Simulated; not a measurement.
# RbZn4P3, r2SCAN: a self-consistent calculation at fixed positions

Program: an electronic-structure code (development build), plane waves with its own PAW datasets. The cell is strained, with displaced atoms. It was generated, and needn't be a real material.

## Input

Lengths are in Å, energies in eV and positions fractional. Keys for the starting density, mixing and convergence are left out.

```yaml
crystal:
  lattice:
    - [4.070352, 0.000592, 0.000623]
    - [0.000592, 4.085295, 0.007255]
    - [0.001546, 0.017996, 10.099973]
  atoms:
    - { symbol: Rb, position: [0.000498, 0.034065, 0.488132] }
    - { symbol: Zn, position: [0.025915, 0.509149, 0.160501] }
    - { symbol: Zn, position: [0.530634, 0.973723, 0.170823] }
    - { symbol: Zn, position: [0.956237, 0.508389, 0.861416] }
    - { symbol: Zn, position: [0.499572, 0.997788, 0.829577] }
    - { symbol: P, position: [0.496807, 0.480601, 0.272412] }
    - { symbol: P, position: [0.494864, 0.49422, 0.707192] }
    - { symbol: P, position: [0.98158, 0.996067, 0.006994] }
kpoints:
  mp_grid: { grid: [5, 5, 2], shift: [0.5, 0.0, 0.5] }
magnetization:
  spin_polarized: false
scf:
  occupations: { method: fermi_dirac, width: 0.1319 }
  lower_state_search: "off"
hamiltonian:
  pseudopotentials: { kind: paw }
  xc: r2scan
basis:
  ecutwfc: 500
```

## Result

- Free energy: -18860.9533 eV per cell, -2357.6192 eV per atom (its zero depends on the PAW datasets)
- Energy extrapolated to zero smearing: -18860.9475 eV per cell
- Valence electrons: 72
- k-points at the start of the run: 25
- Spin: not polarised

Electrons near each atom are the smooth valence density's integral over a sphere (radii in Å: Rb 1.40, Zn 1.40, P 1.39). The spheres may overlap, only waves up to 11 Å⁻¹ are summed, and the values aren't ionic charges.

| Atom | Electrons |
|---|---|
| Rb 1 | 7.47 |
| Zn 2 | 11.44 |
| Zn 3 | 11.48 |
| Zn 4 | 11.26 |
| Zn 5 | 11.28 |
| P 6 | 4.78 |
| P 7 | 4.51 |
| P 8 | 4.65 |

Long-wave Fourier components of the smooth valence density, as its integral over the cell times exp(-iG·r), in electrons:

| h k l | d, Å | Re | Im |
|---|---|---|---|
| 0 0 1 | 10.100 | 19.1 | -1.85 |
| 0 0 2 | 5.050 | -14.0 | 0.69 |
| 0 1 0 | 4.085 | 2.30 | 1.18 |
| 1 0 0 | 4.070 | 2.18 | 3.05 |
| 0 1 1 | 3.792 | -2.44 | 3.10 |
| 0 1 -1 | 3.783 | -4.44 | 2.27 |
| 1 0 1 | 3.776 | -1.25 | 0.58 |
| 1 0 -1 | 3.775 | 1.97 | 3.51 |
| 0 0 3 | 3.367 | -34.2 | 2.64 |
| 0 1 2 | 3.182 | 7.25 | -1.40 |
| 0 1 -2 | 3.171 | 4.66 | -2.02 |
| 1 0 2 | 3.170 | 12.2 | 0.92 |
| 1 0 -2 | 3.169 | 16.5 | -1.64 |
| 1 1 0 | 2.884 | -23.7 | -0.15 |

This state isn't known to be the ground state.
